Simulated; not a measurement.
# SnErPd2, PBE: a self-consistent calculation at fixed positions

Program: an electronic-structure code (development build), plane waves with its own PAW datasets. The cell is strained, with displaced atoms. It was generated, and needn't be a real material.

## Input

Lengths are in Å, energies in eV and positions fractional. Keys for the starting density, mixing and convergence are left out.

```yaml
crystal:
  lattice:
    - [-0.008432, 3.283543, 3.266487]
    - [3.275366, -0.001369, 3.259424]
    - [3.272937, 3.274051, 0.00106]
  atoms:
    - { symbol: Sn, position: [0.463901, 0.49151, 0.471412] }
    - { symbol: Er, position: [0.98188, 0.949761, 0.029833] }
    - { symbol: Pd, position: [0.246233, 0.250784, 0.268043] }
    - { symbol: Pd, position: [0.731863, 0.749474, 0.725215] }
kpoints:
  mp_grid: { grid: [5, 5, 5], shift: [0.0, 0.0, 0.0] }
magnetization:
  spin_polarized: false
scf:
  occupations: { method: fermi_dirac }
  lower_state_search: "off"
hamiltonian:
  pseudopotentials: { kind: paw }
  xc: pbe
basis:
  ecutwfc: 420
```

## Result

- Free energy: -32058.1855 eV per cell, -8014.5464 eV per atom (its zero depends on the PAW datasets)
- Energy extrapolated to zero smearing: -32057.8883 eV per cell
- Valence electrons: 72
- k-points at the start of the run: 63
- Spin: not polarised

Electrons near each atom are the smooth valence density's integral over a sphere (radii in Å: Sn 1.40, Er 1.40, Pd 1.40). The spheres may overlap, only waves up to 11 Å⁻¹ are summed, and the values aren't ionic charges.

| Atom | Electrons |
|---|---|
| Sn 1 | 12.48 |
| Er 2 | 20.30 |
| Pd 3 | 17.51 |
| Pd 4 | 17.46 |

Long-wave Fourier components of the smooth valence density, as the integral over the cell of the density times exp(-iG·r), in electrons:

| h k l | d, Å | Re | Im |
|---|---|---|---|
| 1 0 0 | 3.789 | 5.80 | -0.38 |
| 0 1 0 | 3.779 | 5.96 | 4.64 |
| 1 1 1 | 3.776 | 12.4 | 0.12 |
| 0 0 1 | 3.775 | 3.09 | -4.90 |
| 1 0 1 | 3.280 | -1.05 | 0.14 |
| 0 1 1 | 3.278 | -0.90 | 3.51 |
| 1 1 0 | 3.262 | -2.43 | 7.15 |
| 1 -1 0 | 2.322 | 35.9 | -0.05 |
| 2 1 1 | 2.316 | 33.3 | 10.8 |
| 1 1 2 | 2.315 | 33.9 | 6.23 |
| 1 0 -1 | 2.315 | 35.5 | 4.66 |
| 1 2 1 | 2.310 | 33.1 | 10.9 |
| 0 1 -1 | 2.310 | 34.4 | 4.52 |
| 2 0 1 | 1.980 | 9.21 | -2.13 |

This state isn't known to be the ground state. Spin polarisation was switched off, and a magnetic state may lie much lower.
